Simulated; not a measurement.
# I2Sb2S4Mn2, PBE: a self-consistent calculation at fixed positions

Program: an electronic-structure code (development build), plane waves with its own PAW datasets. The cell is a known structure type with other elements put in, at an estimated volume. It was generated, and needn't be a real material.

## Input

Lengths are in Å, energies in eV and positions fractional. Keys for the starting density, mixing and convergence are left out.

```yaml
crystal:
  lattice:
    - [0.0, 3.925402, 0.0]
    - [6.477171, -1.962701, 0.0]
    - [0.217838, 0.0, -9.825926]
  atoms:
    - { symbol: I, position: [0.36336, 0.72672, 0.9229] }
    - { symbol: I, position: [0.63664, 0.27328, 0.0771] }
    - { symbol: Sb, position: [0.29385, 0.5877, 0.31524] }
    - { symbol: Sb, position: [0.70615, 0.4123, 0.68476] }
    - { symbol: S, position: [0.07442, 0.14884, 0.74199] }
    - { symbol: S, position: [0.92558, 0.85116, 0.25801] }
    - { symbol: S, position: [0.3611, 0.7222, 0.55477] }
    - { symbol: S, position: [0.6389, 0.2778, 0.44523] }
    - { symbol: Mn, position: [0.0, 0.0, 0.5] }
    - { symbol: Mn, position: [0.0, 0.0, 0.0] }
kpoints:
  mp_grid: { grid: [5, 3, 2], shift: [0.0, 0.0, 0.0] }
magnetization:
  spin_polarized: false
scf:
  occupations: { method: fermi_dirac }
  lower_state_search: "off"
hamiltonian:
  pseudopotentials: { kind: paw }
  xc: pbe
basis:
  ecutwfc: 420
```

## Result

- Free energy: -39400.0234 eV per cell, -3940.0023 eV per atom (its zero depends on the PAW datasets)
- Energy extrapolated to zero smearing: -39399.7676 eV per cell
- Valence electrons: 118
- k-points at the start of the run: 16
- Spin: not polarised

Electrons near each atom are the smooth valence density's integral over a sphere (radii in Å: I 1.40, Sb 1.40, S 1.32, Mn 1.40). The spheres may overlap, only waves up to 11 Å⁻¹ are summed, and the values aren't ionic charges.

| Atom | Electrons |
|---|---|
| I 1 | 15.08 |
| I 2 | 15.08 |
| Sb 3 | 12.89 |
| Sb 4 | 12.89 |
| S 5 | 5.22 |
| S 6 | 5.22 |
| S 7 | 5.22 |
| S 8 | 5.22 |
| Mn 9 | 13.99 |
| Mn 10 | 14.12 |

Long-wave Fourier components of the smooth valence density, as its integral over the cell times exp(-iG·r), in electrons:

| h k l | d, Å | Re | Im |
|---|---|---|---|
| 0 0 1 | 9.826 | 6.23 | 0.00 |
| 0 1 0 | 6.476 | 5.13 | 0.00 |
| 0 1 1 | 5.463 | 8.96 | 0.00 |
| 0 1 -1 | 5.353 | 2.88 | 0.00 |
| 0 0 2 | 4.913 | 23.1 | 0.00 |
| 0 1 2 | 3.956 | 4.60 | 0.00 |
| 0 1 -2 | 3.873 | 52.3 | 0.00 |
| 1 0 0 | 3.757 | 3.88 | 0.00 |
| 1 -1 0 | 3.757 | 3.88 | 0.00 |
| 1 0 1 | 3.517 | -12.2 | 0.00 |
| 1 -1 -1 | 3.517 | -12.2 | 0.00 |
| 1 0 -1 | 3.501 | -2.69 | 0.00 |
| 1 -1 1 | 3.501 | -2.69 | 0.00 |
| 0 0 3 | 3.275 | 18.1 | 0.00 |

This state isn't known to be the ground state.
